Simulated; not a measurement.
# Fe2Ge2Li4S8, r2SCAN: a self-consistent calculation at fixed positions

Program: an electronic-structure code (development build), plane waves with its own PAW datasets. The cell is a known structure type with other elements put in, then strained and with its atoms displaced. It was generated, and needn't be a real material.

## Input

Lengths are in Å, energies in eV and positions fractional. Keys for the starting density, mixing and convergence are left out.

```yaml
crystal:
  lattice:
    - [7.520488, 0.019597, -0.029592]
    - [0.017349, 6.537966, -0.021885]
    - [-0.024357, -0.020348, 6.199741]
  atoms:
    - { symbol: Fe, position: [0.0013, 0.855406, 0.379981] }
    - { symbol: Fe, position: [0.4957, 0.139467, 0.859537] }
    - { symbol: Ge, position: [0.48982, 0.823258, 0.382295] }
    - { symbol: Ge, position: [0.989234, 0.193642, 0.875756] }
    - { symbol: Li, position: [0.75752, 0.669101, 0.87164] }
    - { symbol: Li, position: [0.750746, 0.330342, 0.369663] }
    - { symbol: Li, position: [0.246537, 0.688582, 0.87452] }
    - { symbol: Li, position: [0.260075, 0.321157, 0.369295] }
    - { symbol: S, position: [0.007062, 0.870301, 0.775454] }
    - { symbol: S, position: [0.489317, 0.142588, 0.274635] }
    - { symbol: S, position: [0.730957, 0.678466, 0.237964] }
    - { symbol: S, position: [0.768742, 0.319607, 0.740649] }
    - { symbol: S, position: [0.261737, 0.676803, 0.269793] }
    - { symbol: S, position: [0.231239, 0.340885, 0.752526] }
    - { symbol: S, position: [0.495447, 0.805327, 0.705369] }
    - { symbol: S, position: [0.995554, 0.202199, 0.235736] }
kpoints:
  mp_grid: { grid: [3, 3, 3], shift: [0.5, 0.0, 0.5] }
magnetization:
  spin_polarized: false
scf:
  occupations: { method: fermi_dirac }
  lower_state_search: "off"
hamiltonian:
  pseudopotentials: { kind: paw }
  xc: r2scan
basis:
  ecutwfc: 500
```

## Result

- Free energy: -25651.7973 eV per cell, -1603.2373 eV per atom (its zero depends on the PAW datasets)
- Energy extrapolated to zero smearing: -25651.6492 eV per cell
- Valence electrons: 120
- k-points at the start of the run: 14
- Spin: not polarised

Electrons near each atom are the smooth valence density's integral over a sphere (radii in Å: Fe 1.40, Ge 1.40, Li 1.40, S 1.32). The spheres may overlap, only waves up to 11 Å⁻¹ are summed, and the values aren't ionic charges.

| Atom | Electrons |
|---|---|
| Fe 1 | 15.24 |
| Fe 2 | 15.18 |
| Ge 3 | 13.85 |
| Ge 4 | 13.65 |
| Li 5 | 3.04 |
| Li 6 | 3.21 |
| Li 7 | 3.15 |
| Li 8 | 3.26 |
| S 9 | 5.46 |
| S 10 | 5.46 |
| S 11 | 5.43 |
| S 12 | 5.61 |
| S 13 | 5.55 |
| S 14 | 5.41 |
| S 15 | 5.67 |
| S 16 | 5.44 |

Long-wave Fourier components of the smooth valence density, as its integral over the cell times exp(-iG·r), in electrons:

| h k l | d, Å | Re | Im |
|---|---|---|---|
| 1 0 0 | 7.520 | 0.27 | -1.16 |
| 0 1 0 | 6.538 | 24.4 | -0.29 |
| 0 0 1 | 6.199 | -3.01 | 1.38 |
| 1 1 0 | 4.947 | 0.15 | -3.80 |
| 1 -1 0 | 4.921 | -3.25 | 2.66 |
| 1 0 -1 | 4.802 | 1.99 | 3.27 |
| 1 0 1 | 4.765 | 0.61 | -0.21 |
| 0 1 -1 | 4.513 | -26.0 | -24.8 |
| 0 1 1 | 4.484 | 22.9 | -23.8 |
| 1 1 -1 | 3.886 | -4.04 | 3.31 |
| 1 -1 -1 | 3.855 | -2.03 | 5.16 |
| 1 -1 1 | 3.854 | -3.20 | -4.10 |
| 1 1 1 | 3.848 | -5.03 | -4.14 |
| 2 0 0 | 3.760 | 37.9 | 3.91 |

This state isn't known to be the ground state.
